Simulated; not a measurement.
# Pt4Al8, PBE: a self-consistent calculation at fixed positions

Program: an electronic-structure code (development build), plane waves with its own PAW datasets. The cell is a slab in vacuum. It was generated, and needn't be a real material.

## Input

Lengths are in Å, energies in eV and positions fractional. Keys for the starting density, mixing and convergence are left out.

```yaml
crystal:
  lattice:
    - [4.311015, 0.0, 0.0]
    - [2.126629, 3.770373, 0.0]
    - [0.0, 0.0, 22.465646]
  atoms:
    - { symbol: Pt, position: [0.148945, 0.187503, 0.082715] }
    - { symbol: Pt, position: [0.503945, 0.513578, 0.231809] }
    - { symbol: Pt, position: [0.833698, 0.83517, 0.393387] }
    - { symbol: Pt, position: [0.192337, 0.177159, 0.542506] }
    - { symbol: Al, position: [0.527762, 0.483975, 0.114236] }
    - { symbol: Al, position: [0.881522, 0.812568, 0.263516] }
    - { symbol: Al, position: [0.215998, 0.14186, 0.428649] }
    - { symbol: Al, position: [0.526448, 0.509693, 0.58728] }
    - { symbol: Al, position: [0.824449, 0.799366, 0.039055] }
    - { symbol: Al, position: [0.158813, 0.178856, 0.196225] }
    - { symbol: Al, position: [0.519771, 0.519024, 0.346523] }
    - { symbol: Al, position: [0.850378, 0.828418, 0.50128] }
kpoints:
  mp_grid: { grid: [5, 5, 1], shift: [0.5, 0.0, 0.0] }
magnetization:
  spin_polarized: false
scf:
  occupations: { method: fermi_dirac }
  lower_state_search: "off"
hamiltonian:
  pseudopotentials: { kind: paw }
  xc: pbe
basis:
  ecutwfc: 420
```

## Result

- Free energy: -54399.1014 eV per cell, -4533.2584 eV per atom (its zero depends on the PAW datasets)
- Energy extrapolated to zero smearing: -54399.0087 eV per cell
- Valence electrons: 96
- k-points at the start of the run: 13
- Spin: not polarised

Electrons near each atom are the smooth valence density's integral over a sphere (radii in Å: Pt 1.40, Al 1.40). The spheres may overlap, only waves up to 11 Å⁻¹ are summed, and the values aren't ionic charges.

| Atom | Electrons |
|---|---|
| Pt 1 | 17.13 |
| Pt 2 | 17.23 |
| Pt 3 | 17.17 |
| Pt 4 | 17.05 |
| Al 5 | 2.18 |
| Al 6 | 2.14 |
| Al 7 | 2.18 |
| Al 8 | 1.81 |
| Al 9 | 1.89 |
| Al 10 | 2.18 |
| Al 11 | 2.02 |
| Al 12 | 2.18 |

Long-wave Fourier components of the smooth valence density, as its integral over the cell times exp(-iG·r), in electrons:

| h k l | d, Å | Re | Im |
|---|---|---|---|
| 0 0 1 | 22.466 | -17.6 | -43.3 |
| 0 0 2 | 11.233 | 13.4 | -13.8 |
| 0 0 3 | 7.489 | -11.3 | -4.56 |
| 0 0 4 | 5.616 | 0.33 | -15.2 |
| 0 0 5 | 4.493 | 6.69 | -3.51 |
| 0 1 0 | 3.770 | 3.67 | -10.3 |
| 1 0 0 | 3.755 | 5.45 | -10.1 |
| 0 0 6 | 3.744 | -32.4 | -31.7 |
| 1 1 0 | 3.730 | -8.75 | -10.3 |
| 0 1 1 | 3.718 | -2.84 | -0.05 |
| 0 1 -1 | 3.718 | -13.0 | -15.3 |
| 1 0 1 | 3.704 | 1.13 | 0.13 |
| 1 0 -1 | 3.704 | -8.96 | -11.4 |
| 1 1 1 | 3.680 | 11.1 | -16.6 |

This state isn't known to be the ground state.
